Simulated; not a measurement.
# Na6P2, a composed functional: a self-consistent calculation at fixed positions

Program: an electronic-structure code (development build), plane waves with its own PAW datasets. The cell matches entry 2207375 of the Crystallography Open Database, at 0.994 times its volume per atom.

## Input

Lengths are in Å, energies in eV and positions fractional. Keys for the starting density, mixing and convergence are left out.

```yaml
crystal:
  lattice:
    - [2.470442, 4.278926, 0.0]
    - [-2.470442, 4.278926, 0.0]
    - [0.0, 0.0, 8.769091]
  atoms:
    - { symbol: Na, position: [0.0, 0.0, 0.25] }
    - { symbol: Na, position: [0.0, 0.0, 0.75] }
    - { symbol: Na, position: [0.3333, 0.3334, 0.58062] }
    - { symbol: Na, position: [0.6666, 0.6667, 0.08062] }
    - { symbol: Na, position: [0.3333, 0.3334, 0.91938] }
    - { symbol: Na, position: [0.6667, 0.6667, 0.41938] }
    - { symbol: P, position: [0.3333, 0.3334, 0.25] }
    - { symbol: P, position: [0.6666, 0.6667, 0.75] }
kpoints:
  mp_grid: { grid: [3, 3, 1], shift: [0, 0, 0] }
magnetization:
  spin_polarized: false
scf:
  occupations: { method: fermi_dirac }
hamiltonian:
  pseudopotentials: { kind: paw }
  xc:
    exchange: pbe
    correlation: pbe
    exx: { coeff: 0.485, omega: 0.227 }
basis:
  ecutwfc: 420
```

## Result

The hybrid ran on the mesh above. Its free energy and density were then corrected to a 4×4×2 mesh, by adding the change that a PBE run showed between the two meshes.

- Free energy: -10436.7402 eV per cell, -1304.5925 eV per atom (its zero depends on the PAW datasets)
- Valence electrons: 64
- k-points at the start of the run: 5
- Spin: not polarised

Electrons near each atom are the smooth valence density's integral over a sphere (radii in Å: Na 1.40, P 1.39). The spheres may overlap, only waves up to 11 Å⁻¹ are summed, and the values aren't ionic charges.

| Atom | Electrons |
|---|---|
| Na 1 | 8.35 |
| Na 2 | 8.35 |
| Na 3 | 8.28 |
| Na 4 | 8.28 |
| Na 5 | 8.28 |
| Na 6 | 8.28 |
| P 7 | 4.34 |
| P 8 | 4.34 |

Long-wave Fourier components of the smooth valence density, as its integral over the cell times exp(-iG·r), in electrons:

| h k l | d, Å | Re | Im |
|---|---|---|---|
| 0 0 2 | 4.385 | -6.11 | 0.00 |
| 0 1 0 | 4.279 | -3.41 | 0.01 |
| 1 0 0 | 4.279 | -3.41 | 0.00 |
| 1 1 0 | 4.279 | -3.41 | 0.00 |
| 0 1 1 | 3.845 | 7.17 | 0.00 |
| 0 1 -1 | 3.845 | -7.17 | 0.00 |
| 1 0 1 | 3.845 | 7.17 | 0.00 |
| 1 0 -1 | 3.845 | -7.18 | 0.00 |
| 1 1 1 | 3.845 | -7.17 | 0.00 |
| 1 1 -1 | 3.845 | 7.17 | 0.00 |
| 0 1 2 | 3.062 | -18.8 | 0.00 |
| 0 1 -2 | 3.062 | -18.8 | 0.00 |
| 1 0 2 | 3.062 | -18.8 | 0.00 |
| 1 0 -2 | 3.062 | -18.8 | 0.00 |

This state isn't known to be the ground state.
